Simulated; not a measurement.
# SH, r2SCAN: a self-consistent calculation at fixed positions

Program: an electronic-structure code (development build), plane waves with its own PAW datasets. The system is an isolated atom, molecule or cluster in a periodic box.

## Input

Lengths are in Å, energies in eV and positions fractional. Keys for the starting density, mixing and convergence are left out.

```yaml
crystal:
  lattice:
    - [9.589674, 0.0, 0.0]
    - [0.0, 9.825054, 0.0]
    - [0.0, 0.0, 10.135322]
  atoms:
    - { symbol: S, position: [0.508094771, 0.535662225, 0.55010415], spin: 1.0 }
    - { symbol: H, position: [0.491905229, 0.464337775, 0.44989585], spin: 0.0 }
kpoints:
  mp_grid: { grid: [1, 1, 1], shift: [0.0, 0.0, 0.0] }
magnetization:
  spin_polarized: true
scf:
  occupations: { method: fermi_dirac }
hamiltonian:
  pseudopotentials: { kind: paw }
  xc: r2scan
basis:
  ecutwfc: 500
```

## Result

- Free energy: -920.1602 eV per cell, -460.0801 eV per atom (its zero depends on the PAW datasets)
- Energy extrapolated to zero smearing: -920.1586 eV per cell
- Valence electrons: 7
- k-points at the start of the run: 1
- Spin: collinear
- Total spin moment of the cell: about 1.0 μB

Electrons near each atom are the smooth valence density's integral over a sphere (radii in Å: S 1.32, H 0.66). The spheres may overlap, only waves up to 11 Å⁻¹ are summed, and the values aren't ionic charges. The spin moments are the program's own, from other spheres that don't overlap.

| Atom | Electrons | Spin moment, μB |
|---|---|---|
| S 1 | 5.28 | 0.10 |
| H 2 | 0.87 | -0.01 |

Long-wave Fourier components of the smooth valence density, as its integral over the cell times exp(-iG·r), in electrons:

| h k l | d, Å | Re | Im |
|---|---|---|---|
| 0 0 1 | 10.135 | -6.19 | 1.49 |
| 0 1 0 | 9.825 | -6.30 | 1.06 |
| 1 0 0 | 9.590 | -6.46 | 0.24 |
| 0 1 1 | 7.054 | 5.22 | -2.28 |
| 0 1 -1 | 7.054 | 5.92 | 0.39 |
| 1 0 1 | 6.966 | 5.67 | -1.58 |
| 1 0 -1 | 6.966 | 5.77 | 1.13 |
| 1 1 0 | 6.863 | 5.69 | -1.17 |
| 1 -1 0 | 6.863 | 5.95 | 0.76 |
| 1 1 1 | 5.683 | -4.67 | 2.24 |
| 1 1 -1 | 5.683 | -5.40 | -0.15 |
| 1 -1 1 | 5.683 | -5.56 | 0.57 |
| 1 -1 -1 | 5.683 | -4.99 | -1.90 |
| 0 0 2 | 5.068 | 4.25 | -2.18 |

This state isn't known to be the ground state.
